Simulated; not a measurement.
# Lu2Si2O7, a composed functional: a self-consistent calculation at fixed positions

Program: an electronic-structure code (development build), plane waves with its own PAW datasets. The cell matches entry 8100597 of the Crystallography Open Database, at 1.032 times its volume per atom.

## Input

Lengths are in Å, energies in eV and positions fractional. Keys for the starting density, mixing and convergence are left out.

```yaml
crystal:
  lattice:
    - [3.417048, 4.464599, 0.0]
    - [3.417048, -4.464599, 0.0]
    - [0.989165, 0.0, -4.657656]
  atoms:
    - { symbol: Lu, position: [0.30718, 0.69282, 0.0] }
    - { symbol: Lu, position: [0.69282, 0.30718, 0.0] }
    - { symbol: Si, position: [0.2196, 0.2196, 0.5879] }
    - { symbol: Si, position: [0.7804, 0.7804, 0.4121] }
    - { symbol: O, position: [0.0, 0.0, 0.5] }
    - { symbol: O, position: [0.3832, 0.3832, 0.2844] }
    - { symbol: O, position: [0.6168, 0.6168, 0.7156] }
    - { symbol: O, position: [0.3877, 0.0857, 0.78] }
    - { symbol: O, position: [0.9143, 0.6123, 0.22] }
    - { symbol: O, position: [0.6123, 0.9143, 0.22] }
    - { symbol: O, position: [0.0857, 0.3877, 0.78] }
kpoints:
  mp_grid: { grid: [4, 4, 4], shift: [0.5, 0.5, 0.5] }
magnetization:
  spin_polarized: false
scf:
  occupations: { method: fermi_dirac, width: 0.0109 }
  lower_state_search: "off"
hamiltonian:
  pseudopotentials: { kind: paw }
  xc: { exchange: r2scan, correlation: pbe }
basis:
  ecutwfc: 500
```

## Result

- Free energy: -34761.9017 eV per cell, -3160.1729 eV per atom (its zero depends on the PAW datasets)
- Energy extrapolated to zero smearing: -34761.9017 eV per cell
- Valence electrons: 100
- k-points at the start of the run: 20
- Spin: not polarised

Electrons near each atom are the smooth valence density's integral over a sphere (radii in Å: Lu 1.40, Si 1.40, O 0.95). The spheres may overlap, only waves up to 11 Å⁻¹ are summed, and the values aren't ionic charges.

| Atom | Electrons |
|---|---|
| Lu 1 | 22.95 |
| Lu 2 | 22.95 |
| Si 3 | 6.96 |
| Si 4 | 6.96 |
| O 5 | 6.01 |
| O 6 | 5.93 |
| O 7 | 5.93 |
| O 8 | 5.90 |
| O 9 | 5.90 |
| O 10 | 5.90 |
| O 11 | 5.90 |

Long-wave Fourier components of the smooth valence density, as its integral over the cell times exp(-iG·r), in electrons:

| h k l | d, Å | Re | Im |
|---|---|---|---|
| 0 1 0 | 5.351 | -15.9 | 0.00 |
| 1 0 0 | 5.351 | -15.9 | 0.00 |
| 0 0 1 | 4.658 | 34.2 | 0.00 |
| 1 -1 0 | 4.465 | -17.5 | 0.00 |
| 0 1 1 | 3.844 | -10.8 | 0.00 |
| 1 0 1 | 3.844 | -10.8 | 0.00 |
| 1 1 0 | 3.342 | 20.7 | 0.00 |
| 1 0 -1 | 3.255 | -21.8 | 0.00 |
| 0 1 -1 | 3.255 | -21.8 | 0.00 |
| 1 -1 1 | 3.223 | -36.6 | 0.00 |
| 1 -1 -1 | 3.223 | -36.6 | 0.00 |
| 1 1 1 | 3.030 | 40.1 | 0.00 |
| 1 -2 0 | 2.719 | 25.4 | 0.00 |
| 2 -1 0 | 2.719 | 25.4 | 0.00 |

This state isn't known to be the ground state.
